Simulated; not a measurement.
# Li3Rh2O6Na2H2, PBE: a self-consistent calculation at fixed positions

Program: an electronic-structure code (development build), plane waves with its own PAW datasets. The cell is a stack of two films. It was generated, and needn't be a real material.

## Input

Lengths are in Å, energies in eV and positions fractional. Keys for the starting density, mixing and convergence are left out.

```yaml
crystal:
  lattice:
    - [4.169543, -0.065361, 0.012369]
    - [-0.31647, -3.048584, 0.029844]
    - [0.035513, -0.124876, 12.383122]
  atoms:
    - { symbol: Li, position: [0.006639, 0.260479, 0.269897] }
    - { symbol: Li, position: [0.992407, 0.749362, 0.472792] }
    - { symbol: Li, position: [0.024196, 0.766992, 0.072562] }
    - { symbol: Rh, position: [0.495703, 0.497773, 0.396427] }
    - { symbol: Rh, position: [0.518494, 0.027101, 0.149116] }
    - { symbol: O, position: [0.254349, 0.882757, 0.355139] }
    - { symbol: O, position: [0.762127, 0.635546, 0.186551] }
    - { symbol: O, position: [0.292594, 0.391822, 0.095655] }
    - { symbol: O, position: [0.723807, 0.111511, 0.446934] }
    - { symbol: O, position: [0.157814, 0.308619, 0.937976] }
    - { symbol: O, position: [0.653621, 0.253589, 0.750485] }
    - { symbol: Na, position: [0.158001, 0.707847, 0.77656] }
    - { symbol: Na, position: [0.658347, 0.852834, 0.918213] }
    - { symbol: H, position: [0.155772, 0.700145, 0.593158] }
    - { symbol: H, position: [0.654878, 0.470408, 0.682902] }
kpoints:
  mp_grid: { grid: [4, 6, 2], shift: [0.5, 0.5, 0.0] }
magnetization:
  spin_polarized: false
scf:
  occupations: { method: fermi_dirac, width: 0.0113 }
  lower_state_search: "off"
hamiltonian:
  pseudopotentials: { kind: paw }
  xc: pbe
basis:
  ecutwfc: 420
```

## Result

- Free energy: -19820.7898 eV per cell, -1321.3860 eV per atom (its zero depends on the PAW datasets)
- Energy extrapolated to zero smearing: -19820.7875 eV per cell
- Valence electrons: 99
- k-points at the start of the run: 24
- Spin: not polarised

Electrons near each atom are the smooth valence density's integral over a sphere (radii in Å: Li 1.40, Rh 1.40, O 0.95, Na 1.40, H 0.66). The spheres may overlap, only waves up to 11 Å⁻¹ are summed, and the values aren't ionic charges.

| Atom | Electrons |
|---|---|
| Li 1 | 3.51 |
| Li 2 | 4.59 |
| Li 3 | 4.54 |
| Rh 4 | 17.73 |
| Rh 5 | 17.92 |
| O 6 | 5.89 |
| O 7 | 5.90 |
| O 8 | 5.87 |
| O 9 | 5.85 |
| O 10 | 5.45 |
| O 11 | 5.67 |
| Na 12 | 8.35 |
| Na 13 | 8.35 |
| H 14 | 0.57 |
| H 15 | 0.85 |

Long-wave Fourier components of the smooth valence density, as its integral over the cell times exp(-iG·r), in electrons:

| h k l | d, Å | Re | Im |
|---|---|---|---|
| 0 0 1 | 12.381 | 7.36 | -20.5 |
| 0 0 2 | 6.191 | -3.21 | 11.4 |
| 1 0 0 | 4.154 | -21.3 | 0.72 |
| 0 0 3 | 4.127 | -12.7 | -25.7 |
| 1 0 1 | 3.947 | 2.24 | 13.0 |
| 1 0 -1 | 3.929 | 0.97 | -17.3 |
| 1 0 2 | 3.462 | 1.54 | -0.18 |
| 1 0 -2 | 3.437 | -1.91 | 1.01 |
| 0 0 4 | 3.095 | -15.6 | 20.2 |
| 0 1 0 | 3.053 | 0.12 | 4.26 |
| 0 1 1 | 2.978 | 5.37 | -1.80 |
| 0 1 -1 | 2.950 | 10.0 | 2.39 |
| 1 0 3 | 2.939 | -1.81 | 3.20 |
| 1 0 -3 | 2.917 | 10.7 | -21.3 |

This state isn't known to be the ground state.
